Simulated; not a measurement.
# PbS, r2SCAN with spin-orbit coupling: a self-consistent calculation at fixed positions

Program: an electronic-structure code (development build), plane waves with its own PAW datasets. The cell matches entry 9013403 of the Crystallography Open Database, at 0.990 times its volume per atom.

## Input

Lengths are in Å, energies in eV and positions fractional. Keys for the starting density, mixing and convergence are left out.

```yaml
crystal:
  lattice:
    - [0.0, 2.956073, 2.956073]
    - [2.956073, 0.0, 2.956073]
    - [2.956073, 2.956073, 0.0]
  atoms:
    - { symbol: Pb, position: [0.0, 0.0, 0.0] }
    - { symbol: S, position: [0.5, 0.5, 0.5] }
kpoints:
  mp_grid: { grid: [5, 5, 5], shift: [0.0, 0.0, 0.0] }
magnetization:
  noncollinear: true
  spin_orbit: true
scf:
  occupations: { method: gaussian, width: 0.0423 }
hamiltonian:
  pseudopotentials: { kind: paw_fr }
  xc: r2scan
basis:
  ecutwfc: 500
```

## Result

- Free energy: -12794.1037 eV per cell, -6397.0519 eV per atom (its zero depends on the PAW datasets)
- Energy extrapolated to zero smearing: -12794.1037 eV per cell
- Valence electrons: 20
- k-points at the start of the run: 10
- Spin: spinor wavefunctions, with every site's spin moment under 0.01 μB

Electrons near each atom are the smooth valence density's integral over a sphere (radii in Å: Pb 1.40, S 1.32). The spheres may overlap, only waves up to 11 Å⁻¹ are summed, and the values aren't ionic charges.

| Atom | Electrons |
|---|---|
| Pb 1 | 11.88 |
| S 2 | 5.26 |

Long-wave Fourier components of the smooth valence density, as its integral over the cell times exp(-iG·r), in electrons:

| h k l | d, Å | Re | Im |
|---|---|---|---|
| 0 0 1 | 3.413 | 5.17 | 0.00 |
| 0 1 0 | 3.413 | 5.17 | 0.00 |
| 1 0 0 | 3.413 | 5.17 | 0.00 |
| 1 1 1 | 3.413 | 5.17 | 0.00 |
| 0 1 1 | 2.956 | 9.95 | 0.00 |
| 1 0 1 | 2.956 | 9.95 | 0.00 |
| 1 1 0 | 2.956 | 9.95 | 0.00 |
| 0 1 -1 | 2.090 | 5.57 | 0.00 |
| 1 0 -1 | 2.090 | 5.57 | 0.00 |
| 1 1 2 | 2.090 | 5.57 | 0.00 |
| 1 2 1 | 2.090 | 5.57 | 0.00 |
| 1 -1 0 | 2.090 | 5.57 | 0.00 |
| 2 1 1 | 2.090 | 5.57 | 0.00 |
| 0 1 2 | 1.783 | 3.10 | 0.00 |

This state isn't known to be the ground state.
